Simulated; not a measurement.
# S4Li2Nb2, PBE: a self-consistent calculation at fixed positions

Program: an electronic-structure code (development build), plane waves with its own PAW datasets. The cell is strained, with displaced atoms. It was generated, and needn't be a real material.

## Input

Lengths are in Å, energies in eV and positions fractional. Keys for the starting density, mixing and convergence are left out.

```yaml
crystal:
  lattice:
    - [1.626749, 2.80148, -0.034212]
    - [-1.61705, 2.795881, -0.006072]
    - [-0.108979, -0.090073, 12.756891]
  atoms:
    - { symbol: S, position: [0.354628, 0.269391, 0.135465] }
    - { symbol: S, position: [0.638095, 0.680838, 0.628769] }
    - { symbol: S, position: [0.383388, 0.320049, 0.372452] }
    - { symbol: S, position: [0.625514, 0.652346, 0.879056] }
    - { symbol: Li, position: [0.075337, 0.952327, 0.025552] }
    - { symbol: Li, position: [0.963006, 0.927032, 0.506224] }
    - { symbol: Nb, position: [0.031657, 0.907524, 0.240186] }
    - { symbol: Nb, position: [0.973428, 0.031004, 0.745204] }
kpoints:
  mp_grid: { grid: [6, 6, 2], shift: [0.5, 0.5, 0.5] }
magnetization:
  spin_polarized: false
scf:
  occupations: { method: fermi_dirac }
  lower_state_search: "off"
hamiltonian:
  pseudopotentials: { kind: paw }
  xc: pbe
basis:
  ecutwfc: 420
```

## Result

- Free energy: -13130.8855 eV per cell, -1641.3607 eV per atom (its zero depends on the PAW datasets)
- Energy extrapolated to zero smearing: -13130.8829 eV per cell
- Valence electrons: 56
- k-points at the start of the run: 36
- Spin: not polarised

Electrons near each atom are the smooth valence density's integral over a sphere (radii in Å: S 1.32, Li 1.40, Nb 1.40). The spheres may overlap, only waves up to 11 Å⁻¹ are summed, and the values aren't ionic charges.

| Atom | Electrons |
|---|---|
| S 1 | 5.97 |
| S 2 | 5.75 |
| S 3 | 5.55 |
| S 4 | 5.49 |
| Li 5 | 3.24 |
| Li 6 | 3.13 |
| Nb 7 | 11.92 |
| Nb 8 | 11.67 |

Long-wave Fourier components of the smooth valence density, as the integral over the cell of the density times exp(-iG·r), in electrons:

| h k l | d, Å | Re | Im |
|---|---|---|---|
| 0 0 1 | 12.755 | 0.35 | -0.64 |
| 0 0 2 | 6.377 | -17.8 | -2.97 |
| 0 0 3 | 4.252 | -1.05 | -0.11 |
| 0 0 4 | 3.189 | 6.06 | 2.35 |
| 1 0 0 | 2.810 | 9.36 | -0.63 |
| 0 1 0 | 2.802 | 11.1 | 3.15 |
| 1 1 0 | 2.799 | 11.5 | 2.50 |
| 1 0 -1 | 2.757 | 7.31 | -1.47 |
| 1 1 -1 | 2.742 | -7.76 | -2.82 |
| 0 1 1 | 2.741 | -0.82 | -0.22 |
| 0 1 -1 | 2.733 | 1.66 | -0.19 |
| 1 0 1 | 2.732 | -6.91 | -1.63 |
| 1 1 1 | 2.725 | 8.24 | -1.02 |
| 1 0 -2 | 2.593 | -7.36 | 2.14 |

This state isn't known to be the ground state.
